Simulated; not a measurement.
# Hg2Se2, r2SCAN: a self-consistent calculation at fixed positions

Program: an electronic-structure code (development build), plane waves with its own PAW datasets. The cell is a known structure type with other elements put in, then strained and with its atoms displaced. It was generated, and needn't be a real material.

## Input

Lengths are in Å, energies in eV and positions fractional. Keys for the starting density, mixing and convergence are left out.

```yaml
crystal:
  lattice:
    - [4.467719, 0.029811, -0.027994]
    - [-2.208042, 3.882875, 0.024136]
    - [-0.045702, 0.019113, 7.328232]
  atoms:
    - { symbol: Hg, position: [0.360641, 0.672427, 0.991505] }
    - { symbol: Hg, position: [0.688614, 0.331934, 0.4894] }
    - { symbol: Se, position: [0.325476, 0.641905, 0.397924] }
    - { symbol: Se, position: [0.654952, 0.35277, 0.879793] }
kpoints:
  mp_grid: { grid: [5, 5, 3], shift: [0.0, 0.0, 0.5] }
magnetization:
  spin_polarized: false
scf:
  occupations: { method: fermi_dirac, width: 0.0309 }
  lower_state_search: "off"
hamiltonian:
  pseudopotentials: { kind: paw }
  xc: r2scan
basis:
  ecutwfc: 500
```

## Result

- Free energy: -38612.6171 eV per cell, -9653.1543 eV per atom (its zero depends on the PAW datasets)
- Energy extrapolated to zero smearing: -38612.6171 eV per cell
- Valence electrons: 72
- k-points at the start of the run: 38
- Spin: not polarised

Electrons near each atom are the smooth valence density's integral over a sphere (radii in Å: Hg 1.40, Se 1.40). The spheres may overlap, only waves up to 11 Å⁻¹ are summed, and the values aren't ionic charges.

| Atom | Electrons |
|---|---|
| Hg 1 | 18.50 |
| Hg 2 | 18.52 |
| Se 3 | 14.96 |
| Se 4 | 14.96 |

Long-wave Fourier components of the smooth valence density, as the integral over the cell of the density times exp(-iG·r), in electrons:

| h k l | d, Å | Re | Im |
|---|---|---|---|
| 0 0 1 | 7.328 | -1.06 | 1.06 |
| 1 0 0 | 3.898 | -27.9 | 1.55 |
| 0 1 0 | 3.897 | -29.7 | -0.06 |
| 1 -1 0 | 3.854 | -23.8 | 1.68 |
| 0 0 2 | 3.664 | 32.7 | 27.2 |
| 1 0 -1 | 3.454 | 7.39 | -6.41 |
| 0 1 1 | 3.449 | 11.6 | 9.66 |
| 0 1 -1 | 3.433 | -9.37 | 10.3 |
| 1 -1 -1 | 3.430 | -8.30 | 6.22 |
| 1 0 1 | 3.430 | -15.7 | -9.27 |
| 1 -1 1 | 3.392 | 17.0 | 7.26 |
| 1 0 -2 | 2.681 | -12.9 | 11.1 |
| 0 1 2 | 2.677 | -12.1 | -11.4 |
| 1 -1 -2 | 2.673 | -13.3 | 12.2 |

This state isn't known to be the ground state.
